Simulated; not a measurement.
# V10Ge6, r2SCAN: a self-consistent calculation at fixed positions

Program: an electronic-structure code (development build), plane waves with its own PAW datasets. The cell is strained, with displaced atoms. It was generated, and needn't be a real material.

## Input

Lengths are in Å, energies in eV and positions fractional. Keys for the starting density, mixing and convergence are left out.

```yaml
crystal:
  lattice:
    - [7.591094, -0.025865, 0.049476]
    - [-3.817947, 6.399463, 0.134602]
    - [0.033743, 0.125483, 4.997347]
  atoms:
    - { symbol: V, position: [0.330174, 0.638935, 0.996] }
    - { symbol: V, position: [0.670004, 0.358093, 0.499179] }
    - { symbol: V, position: [0.651257, 0.302073, 0.013552] }
    - { symbol: V, position: [0.330048, 0.640758, 0.493193] }
    - { symbol: Ge, position: [0.588892, 0.954932, 0.245614] }
    - { symbol: Ge, position: [0.603863, 0.612465, 0.724427] }
    - { symbol: Ge, position: [0.046744, 0.636033, 0.206654] }
    - { symbol: Ge, position: [0.425375, 0.976665, 0.805322] }
    - { symbol: Ge, position: [0.343449, 0.378143, 0.235594] }
    - { symbol: Ge, position: [0.982877, 0.382113, 0.763734] }
    - { symbol: V, position: [0.25119, 0.999567, 0.322017] }
    - { symbol: V, position: [0.220942, 0.229508, 0.744521] }
    - { symbol: V, position: [0.981766, 0.247917, 0.228414] }
    - { symbol: V, position: [0.744889, 0.984488, 0.721907] }
    - { symbol: V, position: [0.731091, 0.747128, 0.254209] }
    - { symbol: V, position: [0.965307, 0.721655, 0.80113] }
kpoints:
  mp_grid: { grid: [3, 3, 4], shift: [0.0, 0.5, 0.0] }
magnetization:
  spin_polarized: false
scf:
  occupations: { method: fermi_dirac, width: 0.1353 }
  lower_state_search: "off"
hamiltonian:
  pseudopotentials: { kind: paw }
  xc: r2scan
basis:
  ecutwfc: 500
```

## Result

- Free energy: -54988.6922 eV per cell, -3436.7933 eV per atom (its zero depends on the PAW datasets)
- Energy extrapolated to zero smearing: -54988.2388 eV per cell
- Valence electrons: 214
- k-points at the start of the run: 19
- Spin: not polarised

Electrons near each atom are the smooth valence density's integral over a sphere (radii in Å: V 1.40, Ge 1.40). The spheres may overlap, only waves up to 11 Å⁻¹ are summed, and the values aren't ionic charges.

| Atom | Electrons |
|---|---|
| V 1 | 12.85 |
| V 2 | 12.21 |
| V 3 | 12.34 |
| V 4 | 12.62 |
| Ge 5 | 13.54 |
| Ge 6 | 13.53 |
| Ge 7 | 13.47 |
| Ge 8 | 13.40 |
| Ge 9 | 13.54 |
| Ge 10 | 13.40 |
| V 11 | 12.01 |
| V 12 | 11.92 |
| V 13 | 12.15 |
| V 14 | 12.21 |
| V 15 | 12.12 |
| V 16 | 12.16 |

Long-wave Fourier components of the smooth valence density, as its integral over the cell times exp(-iG·r), in electrons:

| h k l | d, Å | Re | Im |
|---|---|---|---|
| 1 -1 0 | 6.545 | -13.1 | 12.9 |
| 1 0 0 | 6.502 | -14.9 | -0.95 |
| 0 1 0 | 6.380 | -15.1 | 4.80 |
| 0 0 1 | 4.992 | 5.41 | -1.14 |
| 1 0 1 | 4.033 | -4.54 | -0.33 |
| 0 1 1 | 4.031 | -0.41 | -0.63 |
| 1 -1 -1 | 3.997 | -12.1 | -0.39 |
| 1 -1 1 | 3.943 | -8.93 | 0.58 |
| 1 0 -1 | 3.891 | 13.4 | -2.39 |
| 0 1 -1 | 3.840 | -2.99 | 1.26 |
| 2 -1 0 | 3.795 | -3.51 | -5.22 |
| 1 -2 0 | 3.723 | -7.95 | 0.39 |
| 1 1 0 | 3.699 | -15.3 | -1.75 |
| 2 -2 0 | 3.272 | -6.07 | 5.00 |

This state isn't known to be the ground state.
